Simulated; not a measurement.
# Li4Ir4Si4, r2SCAN: a self-consistent calculation at fixed positions

Program: an electronic-structure code (development build), plane waves with its own PAW datasets. The cell is a known structure type with other elements put in, then strained and with its atoms displaced. It was generated, and needn't be a real material.

## Input

Lengths are in Å, energies in eV and positions fractional. Keys for the starting density, mixing and convergence are left out.

```yaml
crystal:
  lattice:
    - [-0.019439, 4.963419, 3.301356]
    - [0.039443, -4.995265, 3.34902]
    - [5.654827, -0.017738, -3.308072]
  atoms:
    - { symbol: Li, position: [0.488865, 0.50132, 0.992877] }
    - { symbol: Li, position: [0.010743, 0.499319, 0.501854] }
    - { symbol: Li, position: [9.1e-05, 0.486779, 0.981707] }
    - { symbol: Li, position: [0.003468, 0.98507, 0.491338] }
    - { symbol: Ir, position: [0.514705, 0.25232, 0.517429] }
    - { symbol: Ir, position: [0.24988, 0.98497, 0.973525] }
    - { symbol: Ir, position: [0.490104, 0.733257, 0.493466] }
    - { symbol: Ir, position: [0.746639, 0.00301, 0.017985] }
    - { symbol: Si, position: [0.181593, 0.311129, 0.244261] }
    - { symbol: Si, position: [0.542579, 0.917247, 0.242494] }
    - { symbol: Si, position: [0.787781, 0.704224, 0.755817] }
    - { symbol: Si, position: [0.45975, 0.065157, 0.771731] }
kpoints:
  mp_grid: { grid: [4, 4, 3], shift: [0.0, 0.5, 0.0] }
magnetization:
  spin_polarized: false
scf:
  occupations: { method: fermi_dirac }
  lower_state_search: "off"
hamiltonian:
  pseudopotentials: { kind: paw }
  xc: r2scan
basis:
  ecutwfc: 500
```

## Result

- Free energy: -51177.6512 eV per cell, -4264.8043 eV per atom (its zero depends on the PAW datasets)
- Energy extrapolated to zero smearing: -51177.5940 eV per cell
- Valence electrons: 96
- k-points at the start of the run: 24
- Spin: not polarised

Electrons near each atom are the smooth valence density's integral over a sphere (radii in Å: Li 1.40, Ir 1.40, Si 1.40). The spheres may overlap, only waves up to 11 Å⁻¹ are summed, and the values aren't ionic charges.

| Atom | Electrons |
|---|---|
| Li 1 | 2.84 |
| Li 2 | 2.78 |
| Li 3 | 2.81 |
| Li 4 | 2.74 |
| Ir 5 | 16.28 |
| Ir 6 | 16.45 |
| Ir 7 | 16.52 |
| Ir 8 | 16.62 |
| Si 9 | 4.15 |
| Si 10 | 4.35 |
| Si 11 | 4.45 |
| Si 12 | 4.71 |

Long-wave Fourier components of the smooth valence density, as its integral over the cell times exp(-iG·r), in electrons:

| h k l | d, Å | Re | Im |
|---|---|---|---|
| 0 0 1 | 5.665 | 0.52 | 2.06 |
| 0 1 0 | 5.010 | 24.3 | 1.34 |
| 1 -1 0 | 4.979 | -2.21 | 1.14 |
| 0 1 -1 | 4.965 | 25.4 | 0.00 |
| 1 0 -1 | 4.955 | 21.9 | 0.97 |
| 1 0 0 | 4.949 | -26.5 | 0.24 |
| 1 -1 -1 | 3.762 | -11.2 | 0.77 |
| 1 -1 1 | 3.718 | 8.47 | 0.01 |
| 1 1 -1 | 3.325 | -3.22 | -0.15 |
| 0 1 1 | 3.140 | 18.5 | 0.76 |
| 1 0 -2 | 3.117 | -21.4 | -1.45 |
| 1 0 1 | 3.112 | 17.6 | -1.04 |
| 0 1 -2 | 3.106 | 16.9 | -0.12 |
| 1 -2 0 | 2.893 | 18.2 | -3.14 |

This state isn't known to be the ground state.
